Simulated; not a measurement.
# O6ZnV2, a composed functional: a self-consistent calculation at fixed positions

Program: an electronic-structure code (development build), plane waves with its own PAW datasets. The cell is strained, with displaced atoms. It was generated, and needn't be a real material.

## Input

Lengths are in Å, energies in eV and positions fractional. Keys for the starting density, mixing and convergence are left out.

```yaml
crystal:
  lattice:
    - [-0.059969, 3.621234, -0.062636]
    - [4.742901, -1.889209, 0.156262]
    - [2.297427, 0.067548, -6.087015]
  atoms:
    - { symbol: O, position: [0.020875, 0.965433, 0.70551] }
    - { symbol: O, position: [0.041103, 0.068863, 0.273589] }
    - { symbol: O, position: [0.713817, 0.404836, 0.43237] }
    - { symbol: O, position: [0.357008, 0.627195, 0.570569] }
    - { symbol: O, position: [0.699204, 0.32394, 0.87914] }
    - { symbol: O, position: [0.424092, 0.708924, 0.110028] }
    - { symbol: Zn, position: [0.008608, 0.001718, 0.996496] }
    - { symbol: V, position: [0.84136, 0.608647, 0.644007] }
    - { symbol: V, position: [0.196308, 0.403976, 0.340796] }
kpoints:
  mp_grid: { grid: [3, 2, 2], shift: [0, 0, 0] }
magnetization:
  spin_polarized: false
scf:
  occupations: { method: fermi_dirac }
hamiltonian:
  pseudopotentials: { kind: paw }
  xc:
    exchange: pbe
    correlation: pbe
    exx: { coeff: 0.313, omega: 0.297 }
basis:
  ecutwfc: 420
```

## Result

The hybrid ran on the mesh above. Its free energy and density were then corrected to a 5×4×3 mesh, by adding the change that a PBE run showed between the two meshes.

- Free energy: -12546.1908 eV per cell, -1394.0212 eV per atom (its zero depends on the PAW datasets)
- Valence electrons: 74
- k-points at the start of the run: 8
- Spin: not polarised

Electrons near each atom are the smooth valence density's integral over a sphere (radii in Å: O 0.95, Zn 1.40, V 1.40). The spheres may overlap, only waves up to 11 Å⁻¹ are summed, and the values aren't ionic charges.

| Atom | Electrons |
|---|---|
| O 1 | 5.66 |
| O 2 | 5.69 |
| O 3 | 5.82 |
| O 4 | 5.80 |
| O 5 | 5.70 |
| O 6 | 5.70 |
| Zn 7 | 11.47 |
| V 8 | 13.90 |
| V 9 | 13.62 |

Long-wave Fourier components of the smooth valence density, as the integral over the cell of the density times exp(-iG·r), in electrons:

| h k l | d, Å | Re | Im |
|---|---|---|---|
| 0 0 1 | 6.143 | -6.48 | -0.10 |
| 0 1 0 | 4.450 | -7.88 | 0.67 |
| 0 1 1 | 4.347 | 11.9 | -0.41 |
| 1 -1 0 | 3.403 | 14.5 | 0.18 |
| 1 0 0 | 3.303 | 15.7 | 0.03 |
| 0 1 -1 | 3.146 | 26.1 | -1.55 |
| 1 0 1 | 3.114 | -11.8 | 2.72 |
| 1 -1 -1 | 3.103 | -12.9 | 4.00 |
| 0 0 2 | 3.072 | 1.72 | -1.29 |
| 0 1 2 | 3.038 | 23.1 | 0.59 |
| 1 -1 1 | 2.865 | 19.8 | -0.82 |
| 1 0 -1 | 2.740 | 14.2 | -1.64 |
| 1 0 2 | 2.443 | -2.83 | 3.94 |
| 1 -1 -2 | 2.395 | -0.01 | 1.69 |

This state isn't known to be the ground state.
